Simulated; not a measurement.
# PCu2, PBE: a self-consistent calculation at fixed positions

Program: an electronic-structure code (development build), plane waves with its own PAW datasets. The cell is a known structure type with other elements put in, then strained and with its atoms displaced. It was generated, and needn't be a real material.

## Input

Lengths are in Å, energies in eV and positions fractional. Keys for the starting density, mixing and convergence are left out.

```yaml
crystal:
  lattice:
    - [2.875618, 0.003324, 0.007228]
    - [-1.434931, 2.496322, -0.011148]
    - [0.01383, -0.016645, 5.51143]
  atoms:
    - { symbol: P, position: [0.050861, 0.013733, 0.996711] }
    - { symbol: Cu, position: [0.629735, 0.331551, 0.320929] }
    - { symbol: Cu, position: [0.365238, 0.744401, 0.680786] }
kpoints:
  mp_grid: { grid: [7, 7, 3], shift: [0.5, 0.5, 0.0] }
magnetization:
  spin_polarized: false
scf:
  occupations: { method: fermi_dirac }
  lower_state_search: "off"
hamiltonian:
  pseudopotentials: { kind: paw }
  xc: pbe
basis:
  ecutwfc: 420
```

## Result

- Free energy: -14005.4775 eV per cell, -4668.4925 eV per atom (its zero depends on the PAW datasets)
- Energy extrapolated to zero smearing: -14005.4606 eV per cell
- Valence electrons: 43
- k-points at the start of the run: 74
- Spin: not polarised

Electrons near each atom are the smooth valence density's integral over a sphere (radii in Å: P 1.39, Cu 1.40). The spheres may overlap, only waves up to 11 Å⁻¹ are summed, and the values aren't ionic charges.

| Atom | Electrons |
|---|---|
| P 1 | 4.68 |
| Cu 2 | 18.60 |
| Cu 3 | 18.66 |

Long-wave Fourier components of the smooth valence density, as its integral over the cell times exp(-iG·r), in electrons:

| h k l | d, Å | Re | Im |
|---|---|---|---|
| 0 0 1 | 5.511 | -11.2 | 0.15 |
| 0 0 2 | 2.756 | -16.4 | 0.26 |
| 0 1 0 | 2.498 | -5.88 | 1.60 |
| 1 0 0 | 2.495 | -16.8 | -0.63 |
| 1 -1 0 | 2.490 | -12.5 | -3.78 |
| 0 1 -1 | 2.280 | 24.7 | -5.77 |
| 1 -1 1 | 2.275 | -12.4 | -3.51 |
| 1 0 1 | 2.274 | 24.5 | 0.05 |
| 1 0 -1 | 2.272 | -8.84 | -0.46 |
| 0 1 1 | 2.270 | -17.6 | 4.52 |
| 1 -1 -1 | 2.263 | 24.5 | 6.18 |
| 0 1 -2 | 1.856 | -11.7 | 2.72 |
| 1 -1 2 | 1.854 | 20.6 | 5.07 |
| 1 0 2 | 1.851 | -2.85 | -0.03 |

This state isn't known to be the ground state.
